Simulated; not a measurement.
# Ni5Eu, PBE +U: a self-consistent calculation at fixed positions

Program: an electronic-structure code (development build), plane waves with its own PAW datasets. The cell matches entry 1525166 of the Crystallography Open Database, at 0.968 times its volume per atom.

## Input

Lengths are in Å, energies in eV and positions fractional. Keys for the starting density, mixing and convergence are left out.

```yaml
crystal:
  lattice:
    - [4.86746877, 0.0, 0.0]
    - [-2.43373438, 4.21534667, 0.0]
    - [0.0, 0.0, 3.8890284]
  atoms:
    - { symbol: Ni, position: [0.3333, 0.6667, 0.0] }
    - { symbol: Ni, position: [0.6666, 0.3333, 0.0] }
    - { symbol: Eu, position: [0.0, 0.0, 0.0] }
    - { symbol: Ni, position: [0.5, 0.0, 0.5] }
    - { symbol: Ni, position: [0.5, 0.5, 0.5] }
    - { symbol: Ni, position: [0.0, 0.5, 0.5] }
kpoints:
  mp_grid: { grid: [4, 4, 5], shift: [0.0, 0.0, 0.5] }
magnetization:
  spin_polarized: true
scf:
  occupations: { method: fermi_dirac }
hamiltonian:
  pseudopotentials: { kind: paw }
  xc: pbe
  hubbard: { projectors: atomic, sites: [{ species: Eu, l: f, u_eff: 4.63 }] }
basis:
  ecutwfc: 420
```

## Result

- Free energy: -37965.3412 eV per cell, -6327.5569 eV per atom (its zero depends on the PAW datasets)
- Energy extrapolated to zero smearing: -37965.1983 eV per cell
- Valence electrons: 107
- k-points at the start of the run: 21
- Spin: collinear
- Total spin moment of the cell: about 4.8 μB

Electrons near each atom are the smooth valence density's integral over a sphere (radii in Å: Ni 1.38, Eu 1.40). The spheres may overlap, only waves up to 11 Å⁻¹ are summed, and the values aren't ionic charges. The spin moments are the program's own, from other spheres that don't overlap.

| Atom | Electrons | Spin moment, μB |
|---|---|---|
| Ni 1 | 17.95 | -0.46 |
| Ni 2 | 17.95 | -0.46 |
| Eu 3 | 15.03 | 6.69 |
| Ni 4 | 17.96 | -0.47 |
| Ni 5 | 17.96 | -0.47 |
| Ni 6 | 17.96 | -0.47 |

Eigenvalues of the Hubbard occupation matrices (spin up; spin down):

- Eu 3 4f: 0.89 0.98 0.98 0.98 0.98 0.99 0.99; 0.00 0.00 0.00 0.01 0.01 0.01 0.01

Long-wave Fourier components of the smooth valence density, as its integral over the cell times exp(-iG·r), in electrons:

| h k l | d, Å | Re | Im |
|---|---|---|---|
| 1 0 0 | 4.215 | -18.5 | 0.00 |
| 1 -1 0 | 4.215 | -18.5 | 0.00 |
| 0 1 0 | 4.215 | -18.5 | 0.00 |
| 0 0 1 | 3.889 | -3.18 | 0.00 |
| 1 0 1 | 2.858 | 9.33 | 0.00 |
| 1 0 -1 | 2.858 | 9.33 | 0.00 |
| 1 -1 1 | 2.858 | 9.33 | 0.00 |
| 1 -1 -1 | 2.858 | 9.33 | 0.00 |
| 0 1 1 | 2.858 | 9.33 | 0.00 |
| 0 1 -1 | 2.858 | 9.33 | 0.00 |
| 2 -1 0 | 2.434 | 19.9 | 0.02 |
| 1 1 0 | 2.434 | 19.9 | 0.01 |
| 1 -2 0 | 2.434 | 19.9 | 0.01 |
| 2 0 0 | 2.108 | 28.2 | -0.01 |

This state isn't known to be the ground state.
